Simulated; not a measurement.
# Al4C3, a composed functional: a self-consistent calculation at fixed positions

Program: an electronic-structure code (development build), plane waves with its own PAW datasets. The cell is strained, with displaced atoms. It was generated, and needn't be a real material.

## Input

Lengths are in Å, energies in eV and positions fractional. Keys for the starting density, mixing and convergence are left out.

```yaml
crystal:
  lattice:
    - [-0.044475, -1.636151, 2.903356]
    - [0.633313, -1.597967, -2.964904]
    - [8.693343, 0.196238, -0.01597]
  atoms:
    - { symbol: Al, position: [0.313936, 0.572627, 0.102085] }
    - { symbol: C, position: [0.155403, 0.389549, 0.333935] }
    - { symbol: Al, position: [0.925485, 0.765473, 0.393961] }
    - { symbol: Al, position: [0.726388, 0.354294, 0.892577] }
    - { symbol: C, position: [0.785105, 0.565845, 0.666921] }
    - { symbol: C, position: [0.024513, 0.052846, 0.971789] }
    - { symbol: Al, position: [0.128674, 0.292089, 0.607036] }
kpoints:
  mp_grid: { grid: [4, 4, 1], shift: [0, 0, 0] }
magnetization:
  spin_polarized: false
scf:
  occupations: { method: fermi_dirac }
hamiltonian:
  pseudopotentials: { kind: paw }
  xc:
    exchange: hjs_pbesol
    correlation: pbesol
    exx: { coeff: 0.34, omega: 0.186 }
basis:
  ecutwfc: 420
```

## Result

The hybrid ran on the mesh above. Its free energy and density were then corrected to a 6×6×2 mesh, by adding the change that a PBEsol run showed between the two meshes.

- Free energy: -2865.8695 eV per cell, -409.4099 eV per atom (its zero depends on the PAW datasets)
- Valence electrons: 24
- k-points at the start of the run: 10
- Spin: not polarised

Electrons near each atom are the smooth valence density's integral over a sphere (radii in Å: Al 1.40, C 1.06). The spheres may overlap, only waves up to 11 Å⁻¹ are summed, and the values aren't ionic charges.

| Atom | Electrons |
|---|---|
| Al 1 | 2.52 |
| C 2 | 4.02 |
| Al 3 | 2.93 |
| Al 4 | 3.07 |
| C 5 | 4.03 |
| C 6 | 3.99 |
| Al 7 | 2.86 |

Long-wave Fourier components of the smooth valence density, as its integral over the cell times exp(-iG·r), in electrons:

| h k l | d, Å | Re | Im |
|---|---|---|---|
| 0 0 1 | 8.533 | -0.17 | 0.79 |
| 0 0 2 | 4.266 | 0.79 | 1.16 |
| 1 -1 0 | 2.933 | 3.32 | 0.65 |
| 0 1 1 | 2.881 | 2.62 | -0.61 |
| 1 -1 -1 | 2.876 | -2.67 | 0.11 |
| 0 1 0 | 2.859 | -2.45 | -1.59 |
| 0 0 3 | 2.844 | 7.05 | 1.19 |
| 1 0 0 | 2.823 | 4.62 | -0.03 |
| 1 0 1 | 2.746 | -2.81 | -0.73 |
| 1 -1 1 | 2.682 | 5.22 | 0.94 |
| 1 0 -1 | 2.619 | 4.25 | -0.12 |
| 0 1 2 | 2.617 | 5.63 | 0.64 |
| 0 1 -1 | 2.567 | 4.85 | -0.53 |
| 1 -1 -2 | 2.556 | 4.69 | -0.01 |

This state isn't known to be the ground state.
